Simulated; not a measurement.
# Cu4NiSi2SSe6, PBE: a self-consistent calculation at fixed positions

Program: an electronic-structure code (development build), plane waves with its own PAW datasets. The cell is a crystal's, with a point defect. It was generated, and needn't be a real material.

## Input

Lengths are in Å, energies in eV and positions fractional. Keys for the starting density, mixing and convergence are left out.

```yaml
crystal:
  lattice:
    - [-0.012247, 5.480993, -0.001591]
    - [6.078408, -2.753809, -0.014046]
    - [1.322209, -0.000437, -8.345994]
  atoms:
    - { symbol: Cu, position: [0.70533, 0.38431, 0.871919] }
    - { symbol: Cu, position: [0.281639, 0.571337, 0.145165] }
    - { symbol: Ni, position: [0.99237, 0.99059, 0.022246] }
    - { symbol: Cu, position: [0.171, 0.282092, 0.567965] }
    - { symbol: Cu, position: [0.873382, 0.717447, 0.448745] }
    - { symbol: Si, position: [0.413402, 0.840171, 0.71482] }
    - { symbol: Si, position: [0.568802, 0.140512, 0.279893] }
    - { symbol: S, position: [0.06158, 0.571285, 0.655315] }
    - { symbol: Se, position: [0.510818, 0.413379, 0.340963] }
    - { symbol: Se, position: [0.336992, 0.137621, 0.775539] }
    - { symbol: Se, position: [0.202693, 0.893764, 0.192258] }
    - { symbol: Se, position: [0.603338, 0.742384, 0.884079] }
    - { symbol: Se, position: [0.866764, 0.290071, 0.072826] }
    - { symbol: Se, position: [0.745516, 0.013576, 0.489617] }
kpoints:
  mp_grid: { grid: [4, 3, 2], shift: [0.5, 0.5, 0.0] }
magnetization:
  spin_polarized: false
scf:
  occupations: { method: fermi_dirac }
  lower_state_search: "off"
hamiltonian:
  pseudopotentials: { kind: paw }
  xc: pbe
basis:
  ecutwfc: 420
```

## Result

- Free energy: -67329.5886 eV per cell, -4809.2563 eV per atom (its zero depends on the PAW datasets)
- Energy extrapolated to zero smearing: -67329.4658 eV per cell
- Valence electrons: 204
- k-points at the start of the run: 12
- Spin: not polarised

Electrons near each atom are the smooth valence density's integral over a sphere (radii in Å: Cu 1.40, Ni 1.38, Si 1.40, S 1.32, Se 1.40). The spheres may overlap, only waves up to 11 Å⁻¹ are summed, and the values aren't ionic charges.

| Atom | Electrons |
|---|---|
| Cu 1 | 18.99 |
| Cu 2 | 18.48 |
| Ni 3 | 17.85 |
| Cu 4 | 18.65 |
| Cu 5 | 18.54 |
| Si 6 | 4.19 |
| Si 7 | 4.17 |
| S 8 | 5.48 |
| Se 9 | 15.35 |
| Se 10 | 15.31 |
| Se 11 | 15.54 |
| Se 12 | 15.42 |
| Se 13 | 15.55 |
| Se 14 | 15.28 |

Long-wave Fourier components of the smooth valence density, as its integral over the cell times exp(-iG·r), in electrons:

| h k l | d, Å | Re | Im |
|---|---|---|---|
| 0 0 1 | 8.343 | 12.0 | -6.96 |
| 0 1 0 | 5.995 | -2.36 | -11.0 |
| 0 1 1 | 5.282 | 18.3 | 6.08 |
| 1 -1 0 | 4.993 | 23.9 | -5.73 |
| 1 0 0 | 4.976 | 8.99 | 3.90 |
| 0 1 -1 | 4.539 | -17.9 | -5.14 |
| 1 -1 -1 | 4.414 | -23.2 | -4.66 |
| 1 0 1 | 4.405 | -12.8 | -10.5 |
| 0 0 2 | 4.171 | 23.7 | 1.51 |
| 1 -1 1 | 4.166 | -14.2 | 5.69 |
| 1 0 -1 | 4.154 | 9.69 | 9.78 |
| 0 1 2 | 3.712 | 3.91 | -8.68 |
| 1 -1 -2 | 3.310 | -17.8 | 9.76 |
| 1 0 2 | 3.307 | -13.4 | 2.12 |

This state isn't known to be the ground state.
